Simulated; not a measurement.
# Ga2LiRh, PBE: a self-consistent calculation at fixed positions

Program: an electronic-structure code (development build), plane waves with its own PAW datasets. The cell is disordered. It was generated, and needn't be a real material.

## Input

Lengths are in Å, energies in eV and positions fractional. Keys for the starting density, mixing and convergence are left out.

```yaml
crystal:
  lattice:
    - [4.70339, 0.363169, 0.143307]
    - [0.325776, 3.562103, 0.01739]
    - [0.294931, 0.976331, 3.777151]
  atoms:
    - { symbol: Ga, position: [0.78881, 0.5745, 0.304961] }
    - { symbol: Ga, position: [0.2827, 0.585354, 0.367073] }
    - { symbol: Li, position: [0.519788, 0.208527, 0.940406] }
    - { symbol: Rh, position: [0.036109, 0.120243, 0.878626] }
kpoints:
  mp_grid: { grid: [4, 5, 5], shift: [0.5, 0.5, 0.0] }
magnetization:
  spin_polarized: false
scf:
  occupations: { method: fermi_dirac }
  lower_state_search: "off"
hamiltonian:
  pseudopotentials: { kind: paw }
  xc: pbe
basis:
  ecutwfc: 420
```

## Result

- Free energy: -14173.9822 eV per cell, -3543.4956 eV per atom (its zero depends on the PAW datasets)
- Energy extrapolated to zero smearing: -14173.9518 eV per cell
- Valence electrons: 46
- k-points at the start of the run: 50
- Spin: not polarised

Electrons near each atom are the smooth valence density's integral over a sphere (radii in Å: Ga 1.40, Li 1.40, Rh 1.40). The spheres may overlap, only waves up to 11 Å⁻¹ are summed, and the values aren't ionic charges.

| Atom | Electrons |
|---|---|
| Ga 1 | 12.23 |
| Ga 2 | 12.24 |
| Li 3 | 3.28 |
| Rh 4 | 16.31 |

Long-wave Fourier components of the smooth valence density, as its integral over the cell times exp(-iG·r), in electrons:

| h k l | d, Å | Re | Im |
|---|---|---|---|
| 1 0 0 | 4.636 | 11.6 | -2.91 |
| 0 0 1 | 3.764 | 0.90 | -7.55 |
| 0 1 0 | 3.419 | -7.83 | -0.79 |
| 1 0 1 | 3.051 | 9.76 | 7.39 |
| 1 1 0 | 2.959 | 5.83 | -7.18 |
| 0 1 1 | 2.910 | 26.6 | 7.33 |
| 1 0 -1 | 2.809 | 2.85 | -4.06 |
| 1 1 1 | 2.700 | 5.22 | -1.72 |
| 1 -1 0 | 2.583 | 6.55 | 2.89 |
| 2 0 0 | 2.318 | -4.94 | 2.71 |
| 1 -1 -1 | 2.282 | 9.39 | -5.57 |
| 0 1 -1 | 2.270 | 0.81 | -24.4 |
| 1 1 -1 | 2.074 | -1.28 | -7.91 |
| 2 1 0 | 2.059 | 10.6 | -19.4 |

This state isn't known to be the ground state.
